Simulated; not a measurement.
# Cl12Er2Os2, a composed functional: a self-consistent calculation at fixed positions

Program: an electronic-structure code (development build), plane waves with its own PAW datasets. The cell is a known structure type with other elements put in, then strained and with its atoms displaced. It was generated, and needn't be a real material.

## Input

Lengths are in Å, energies in eV and positions fractional. Keys for the starting density, mixing and convergence are left out.

```yaml
crystal:
  lattice:
    - [3.137952, 5.139102, -0.054641]
    - [-3.264698, 5.212279, -0.009252]
    - [-0.085215, -0.069255, 11.921698]
  atoms:
    - { symbol: Cl, position: [0.323372, 0.980701, 0.62311] }
    - { symbol: Cl, position: [0.698899, 0.324299, 0.644401] }
    - { symbol: Cl, position: [0.991223, 0.672071, 0.6183] }
    - { symbol: Cl, position: [0.688972, 0.951349, 0.8823] }
    - { symbol: Cl, position: [0.978915, 0.343196, 0.869689] }
    - { symbol: Cl, position: [0.313216, 0.706131, 0.863674] }
    - { symbol: Cl, position: [0.677267, 0.000283, 0.37737] }
    - { symbol: Cl, position: [0.349351, 0.666133, 0.360329] }
    - { symbol: Cl, position: [0.016281, 0.306217, 0.373703] }
    - { symbol: Cl, position: [0.310661, 0.043909, 0.119401] }
    - { symbol: Cl, position: [0.032836, 0.656255, 0.132398] }
    - { symbol: Cl, position: [0.640801, 0.349899, 0.131823] }
    - { symbol: Er, position: [0.677091, 0.665411, 0.731487] }
    - { symbol: Er, position: [0.352688, 0.309532, 0.255695] }
    - { symbol: Os, position: [0.961575, 0.020099, 0.750431] }
    - { symbol: Os, position: [0.943831, 0.002493, 0.255279] }
kpoints:
  mp_grid: { grid: [4, 3, 2], shift: [0.0, 0.0, 0.0] }
magnetization:
  spin_polarized: false
scf:
  occupations: { method: fermi_dirac }
  lower_state_search: standard
hamiltonian:
  pseudopotentials: { kind: paw }
  xc: { exchange: r2scan, correlation: pbe }
total_charge: 2
basis:
  ecutwfc: 500
```

## Result

- Free energy: -60012.4623 eV per cell, -3750.7789 eV per atom (its zero depends on the PAW datasets)
- Energy extrapolated to zero smearing: -60011.9822 eV per cell
- Valence electrons: 158
- k-points at the start of the run: 14
- Spin: not polarised

Electrons near each atom are the smooth valence density's integral over a sphere (radii in Å: Cl 1.28, Er 1.40, Os 1.40). The spheres may overlap, only waves up to 11 Å⁻¹ are summed, and the values aren't ionic charges.

| Atom | Electrons |
|---|---|
| Cl 1 | 6.21 |
| Cl 2 | 6.43 |
| Cl 3 | 6.25 |
| Cl 4 | 6.17 |
| Cl 5 | 6.18 |
| Cl 6 | 6.17 |
| Cl 7 | 6.34 |
| Cl 8 | 6.19 |
| Cl 9 | 6.21 |
| Cl 10 | 6.21 |
| Cl 11 | 6.17 |
| Cl 12 | 6.20 |
| Er 13 | 20.21 |
| Er 14 | 20.17 |
| Os 15 | 14.43 |
| Os 16 | 14.38 |

Long-wave Fourier components of the smooth valence density, as its integral over the cell times exp(-iG·r), in electrons:

| h k l | d, Å | Re | Im |
|---|---|---|---|
| 0 0 1 | 11.920 | -3.39 | -0.21 |
| 0 0 2 | 5.960 | -67.7 | -2.04 |
| 0 1 0 | 5.503 | 10.6 | -1.89 |
| 1 0 0 | 5.387 | 7.55 | 8.43 |
| 1 1 0 | 5.174 | 5.91 | 3.72 |
| 0 1 1 | 5.007 | -33.6 | -2.84 |
| 0 1 -1 | 4.985 | 33.8 | 0.34 |
| 1 0 -1 | 4.943 | 32.1 | -7.54 |
| 1 0 1 | 4.875 | -31.5 | 2.98 |
| 1 1 -1 | 4.768 | -35.2 | 1.65 |
| 1 1 1 | 4.725 | 35.7 | 2.01 |
| 0 1 2 | 4.055 | -2.79 | 7.41 |
| 1 0 -2 | 4.034 | -5.58 | -9.64 |
| 0 1 -2 | 4.031 | -7.55 | -0.51 |

This state isn't known to be the ground state.
